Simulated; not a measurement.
# Fe4YbV2, PBE: a self-consistent calculation at fixed positions

Program: an electronic-structure code (development build), plane waves with its own PAW datasets. The cell is a known structure type with other elements put in, at an estimated volume. It was generated, and needn't be a real material.

## Input

Lengths are in Å, energies in eV and positions fractional. Keys for the starting density, mixing and convergence are left out.

```yaml
crystal:
  lattice:
    - [0.0, 0.0, 4.8135153]
    - [3.026255, -3.026255, 2.40675715]
    - [3.026255, 3.026255, -2.40675715]
  atoms:
    - { symbol: Fe, position: [0.302, 0.0, 0.604], spin: 4.0 }
    - { symbol: Fe, position: [0.302, 0.396, 0.0], spin: -4.0 }
    - { symbol: Fe, position: [0.698, 0.0, 0.396], spin: 4.0 }
    - { symbol: Fe, position: [0.698, 0.604, 0.0], spin: -4.0 }
    - { symbol: Yb, position: [0.0, 0.0, 0.0], spin: 1.0 }
    - { symbol: V, position: [0.75, 0.5, 0.5], spin: -2.0 }
    - { symbol: V, position: [0.25, 0.5, 0.5], spin: 2.0 }
kpoints:
  mp_grid: { grid: [5, 4, 4], shift: [0.0, 0.5, 0.5] }
magnetization:
  spin_polarized: true
scf:
  occupations: { method: cold, width: 0.2092 }
hamiltonian:
  pseudopotentials: { kind: paw }
  xc: pbe
basis:
  ecutwfc: 420
```

## Result

- Free energy: -37540.3211 eV per cell, -5362.9030 eV per atom (its zero depends on the PAW datasets)
- Energy extrapolated to zero smearing: -37540.3584 eV per cell
- Valence electrons: 114
- k-points at the start of the run: 40
- Spin: collinear
- Total spin moment of the cell: about -4.8 μB

Electrons near each atom are the smooth valence density's integral over a sphere (radii in Å: Fe 1.40, Yb 1.40, V 1.40). The spheres may overlap, only waves up to 11 Å⁻¹ are summed, and the values aren't ionic charges. The spin moments are the program's own, from other spheres that don't overlap.

| Atom | Electrons | Spin moment, μB |
|---|---|---|
| Fe 1 | 16.19 | -1.39 |
| Fe 2 | 16.19 | -1.39 |
| Fe 3 | 16.19 | -1.39 |
| Fe 4 | 16.19 | -1.39 |
| Yb 5 | 22.48 | -0.35 |
| V 6 | 12.83 | 0.41 |
| V 7 | 12.83 | 0.41 |

Long-wave Fourier components of the smooth valence density, as its integral over the cell times exp(-iG·r), in electrons:

| h k l | d, Å | Re | Im |
|---|---|---|---|
| 0 1 0 | 4.280 | 4.47 | 0.00 |
| 0 0 1 | 4.280 | 4.47 | 0.00 |
| 1 1 0 | 3.767 | 2.09 | 0.00 |
| 1 0 0 | 3.767 | 2.09 | 0.00 |
| 1 0 -1 | 3.767 | 2.09 | 0.00 |
| 1 1 -1 | 3.767 | 2.09 | 0.00 |
| 0 1 1 | 3.026 | -3.24 | 0.00 |
| 0 1 -1 | 3.026 | -3.24 | 0.00 |
| 2 1 -1 | 2.407 | 39.7 | 0.00 |
| 1 1 1 | 2.359 | 23.7 | 0.00 |
| 1 -1 0 | 2.359 | 23.7 | 0.00 |
| 1 0 1 | 2.359 | 23.7 | 0.00 |
| 1 0 -2 | 2.359 | 23.7 | 0.00 |
| 1 2 0 | 2.359 | 23.7 | 0.00 |

This state isn't known to be the ground state.
